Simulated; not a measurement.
# Ir5Th, a composed functional: a self-consistent calculation at fixed positions

Program: an electronic-structure code (development build), plane waves with its own PAW datasets. The cell is strained, with displaced atoms. It was generated, and needn't be a real material.

## Input

Lengths are in Å, energies in eV and positions fractional. Keys for the starting density, mixing and convergence are left out.

```yaml
crystal:
  lattice:
    - [5.356981, -0.0883, -0.119342]
    - [-2.754961, 4.660705, 0.176771]
    - [-0.096282, 0.109088, 4.180807]
  atoms:
    - { symbol: Ir, position: [0.360653, 0.681962, 0.029569], spin: 1.0 }
    - { symbol: Ir, position: [0.633812, 0.287494, 0.004464], spin: -1.0 }
    - { symbol: Ir, position: [0.477105, 0.003102, 0.523657], spin: 1.0 }
    - { symbol: Ir, position: [0.50853, 0.495766, 0.478714], spin: -1.0 }
    - { symbol: Ir, position: [0.989189, 0.47861, 0.484211], spin: 1.0 }
    - { symbol: Th, position: [0.014804, 0.992175, 0.973713], spin: 0.0 }
kpoints:
  mp_grid: { grid: [4, 4, 4], shift: [0, 0, 0] }
magnetization:
  spin_polarized: true
scf:
  occupations: { method: fermi_dirac, width: 0.0322 }
hamiltonian:
  pseudopotentials: { kind: paw }
  xc: { preset: r2scan0, exx: 0.257 }
basis:
  ecutwfc: 500
```

## Result

- Free energy: -72966.3625 eV per cell, -12161.0604 eV per atom (its zero depends on the PAW datasets)
- Energy extrapolated to zero smearing: -72966.3621 eV per cell
- Valence electrons: 97
- k-points at the start of the run: 36
- Spin: collinear
- Total spin moment of the cell: about -0.9 μB

Electrons near each atom are the smooth valence density's integral over a sphere (radii in Å: Ir 1.40, Th 1.40). The spheres may overlap, only waves up to 11 Å⁻¹ are summed, and the values aren't ionic charges. The spin moments are the program's own, from other spheres that don't overlap.

| Atom | Electrons | Spin moment, μB |
|---|---|---|
| Ir 1 | 16.41 | -0.29 |
| Ir 2 | 16.48 | -0.20 |
| Ir 3 | 16.50 | -0.07 |
| Ir 4 | 16.36 | -0.20 |
| Ir 5 | 16.27 | -0.04 |
| Th 6 | 8.48 | 0.00 |

Long-wave Fourier components of the smooth valence density, as its integral over the cell times exp(-iG·r), in electrons:

| h k l | d, Å | Re | Im |
|---|---|---|---|
| 1 -1 0 | 4.692 | -19.8 | -2.38 |
| 0 1 0 | 4.610 | -14.9 | -2.91 |
| 1 0 0 | 4.566 | -23.7 | -1.27 |
| 0 0 1 | 4.174 | -6.28 | -2.72 |
| 1 -1 -1 | 3.223 | 2.20 | 2.09 |
| 0 1 1 | 3.175 | 9.13 | 6.85 |
| 1 0 -1 | 3.100 | 1.38 | -1.21 |
| 1 0 1 | 3.062 | -0.32 | 0.65 |
| 1 -1 1 | 3.023 | 5.31 | 1.65 |
| 0 1 -1 | 3.019 | 5.96 | -4.08 |
| 1 -2 0 | 2.702 | 11.0 | -6.06 |
| 2 -1 0 | 2.675 | 10.6 | 2.11 |
| 1 1 0 | 2.630 | 9.92 | -1.36 |
| 2 -2 0 | 2.346 | 16.1 | 0.79 |

This state isn't known to be the ground state.
